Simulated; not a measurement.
# NbAuF6, r2SCAN: a self-consistent calculation at fixed positions

Program: an electronic-structure code (development build), plane waves with its own PAW datasets. The cell is a known structure type with other elements put in, at an estimated volume. It was generated, and needn't be a real material.

## Input

Lengths are in Å, energies in eV and positions fractional. Keys for the starting density, mixing and convergence are left out.

```yaml
crystal:
  lattice:
    - [0.0, 5.59400331, 0.0]
    - [5.59400331, 0.0, 0.0]
    - [2.79700166, 2.79700166, -4.2675457]
  atoms:
    - { symbol: Nb, position: [0.0, 0.0, 0.0] }
    - { symbol: Au, position: [0.5, 0.5, 0.0] }
    - { symbol: F, position: [0.244, 0.244, 0.0] }
    - { symbol: F, position: [0.244, 0.756, 0.0] }
    - { symbol: F, position: [0.756, 0.756, 0.0] }
    - { symbol: F, position: [0.756, 0.244, 0.0] }
    - { symbol: F, position: [0.216, 0.216, 0.568] }
    - { symbol: F, position: [0.784, 0.784, 0.432] }
kpoints:
  mp_grid: { grid: [4, 4, 4], shift: [0.0, 0.0, 0.0] }
magnetization:
  spin_polarized: false
scf:
  occupations: { method: fermi_dirac }
  lower_state_search: "off"
hamiltonian:
  pseudopotentials: { kind: paw }
  xc: r2scan
basis:
  ecutwfc: 500
```

## Result

- Free energy: -22586.5084 eV per cell, -2823.3135 eV per atom (its zero depends on the PAW datasets)
- Energy extrapolated to zero smearing: -22586.4647 eV per cell
- Valence electrons: 74
- k-points at the start of the run: 13
- Spin: not polarised

Electrons near each atom are the smooth valence density's integral over a sphere (radii in Å: Nb 1.40, Au 1.40, F 0.96). The spheres may overlap, only waves up to 11 Å⁻¹ are summed, and the values aren't ionic charges.

| Atom | Electrons |
|---|---|
| Nb 1 | 12.42 |
| Au 2 | 18.14 |
| F 3 | 6.82 |
| F 4 | 6.82 |
| F 5 | 6.82 |
| F 6 | 6.82 |
| F 7 | 6.80 |
| F 8 | 6.80 |

Long-wave Fourier components of the smooth valence density, as its integral over the cell times exp(-iG·r), in electrons:

| h k l | d, Å | Re | Im |
|---|---|---|---|
| 0 1 0 | 4.679 | -2.42 | 0.00 |
| 0 1 1 | 4.679 | -2.42 | 0.00 |
| 1 0 0 | 4.679 | -2.42 | 0.00 |
| 1 0 1 | 4.679 | -2.42 | 0.00 |
| 0 0 1 | 4.268 | 36.9 | 0.00 |
| 1 1 1 | 3.956 | 34.8 | 0.00 |
| 1 -1 0 | 3.956 | 34.8 | 0.00 |
| 1 1 0 | 2.901 | 8.01 | 0.00 |
| 1 -1 1 | 2.901 | 8.01 | 0.00 |
| 1 -1 -1 | 2.901 | 8.01 | 0.00 |
| 1 1 2 | 2.901 | 8.01 | 0.00 |
| 0 2 1 | 2.797 | 6.77 | 0.00 |
| 2 0 1 | 2.797 | 6.77 | 0.00 |
| 0 1 2 | 2.536 | -9.66 | 0.00 |

This state isn't known to be the ground state.
